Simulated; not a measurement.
# ReAg2Cl6, r2SCAN with spin-orbit coupling: a self-consistent calculation at fixed positions

Program: an electronic-structure code (development build), plane waves with its own PAW datasets. The cell matches entry 4508861 of the Crystallography Open Database, at 1.034 times its volume per atom.

## Input

Lengths are in Å, energies in eV and positions fractional. Keys for the starting density, mixing and convergence are left out.

```yaml
crystal:
  lattice:
    - [6.646093, 0.0, 0.0]
    - [-3.323046, 5.755691, 0.0]
    - [-3.323046, 1.918564, 5.63876]
  atoms:
    - { symbol: Re, position: [0.5, 0.5, 0.5001] }
    - { symbol: Ag, position: [0.7657, 0.2343, 0.297] }
    - { symbol: Ag, position: [0.2343, 0.7657, 0.703] }
    - { symbol: Cl, position: [0.37217, 0.26833, 0.25641] }
    - { symbol: Cl, position: [0.73167, 0.84743, 0.25641] }
    - { symbol: Cl, position: [0.15257, 0.62783, 0.25641] }
    - { symbol: Cl, position: [0.62783, 0.73167, 0.74359] }
    - { symbol: Cl, position: [0.26833, 0.15257, 0.74359] }
    - { symbol: Cl, position: [0.84743, 0.37217, 0.74359] }
kpoints:
  mp_grid: { grid: [4, 4, 3], shift: [0.0, 0.0, 0.5] }
magnetization:
  noncollinear: true
  spin_orbit: true
scf:
  occupations: { method: fermi_dirac, width: 0.018 }
hamiltonian:
  pseudopotentials: { kind: paw_fr }
  xc: r2scan
basis:
  ecutwfc: 500
```

## Result

- Free energy: -32553.8411 eV per cell, -3617.0935 eV per atom (its zero depends on the PAW datasets)
- Energy extrapolated to zero smearing: -32553.8350 eV per cell
- Valence electrons: 95
- k-points at the start of the run: 26
- Spin: spinor wavefunctions, with every site's spin moment under 0.01 μB

Electrons near each atom are the smooth valence density's integral over a sphere (radii in Å: Re 1.40, Ag 1.40, Cl 1.28). The spheres may overlap, only waves up to 11 Å⁻¹ are summed, and the values aren't ionic charges.

| Atom | Electrons |
|---|---|
| Re 1 | 13.53 |
| Ag 2 | 17.84 |
| Ag 3 | 17.84 |
| Cl 4 | 6.24 |
| Cl 5 | 6.24 |
| Cl 6 | 6.24 |
| Cl 7 | 6.24 |
| Cl 8 | 6.24 |
| Cl 9 | 6.24 |

Long-wave Fourier components of the smooth valence density, as its integral over the cell times exp(-iG·r), in electrons:

| h k l | d, Å | Re | Im |
|---|---|---|---|
| 0 0 1 | 5.639 | -23.3 | 0.01 |
| 0 1 0 | 5.449 | -11.5 | 0.00 |
| 1 0 0 | 5.449 | -11.5 | 0.00 |
| 1 -1 -1 | 5.449 | -11.5 | -0.01 |
| 0 1 1 | 4.758 | -13.9 | -0.01 |
| 1 0 -1 | 4.758 | -13.9 | 0.01 |
| 1 -1 0 | 4.758 | -13.9 | 0.00 |
| 0 1 -1 | 3.408 | 30.0 | 0.01 |
| 1 0 1 | 3.408 | 30.0 | -0.01 |
| 1 -1 -2 | 3.408 | 30.0 | 0.01 |
| 1 1 0 | 3.323 | 25.5 | 0.00 |
| 1 -2 -1 | 3.323 | 25.5 | 0.01 |
| 2 -1 -1 | 3.323 | 25.5 | 0.01 |
| 0 1 2 | 2.917 | 5.14 | 0.01 |

A later search on this cell and these settings reached a state 110 meV per atom lower, so the state above isn't the ground state.
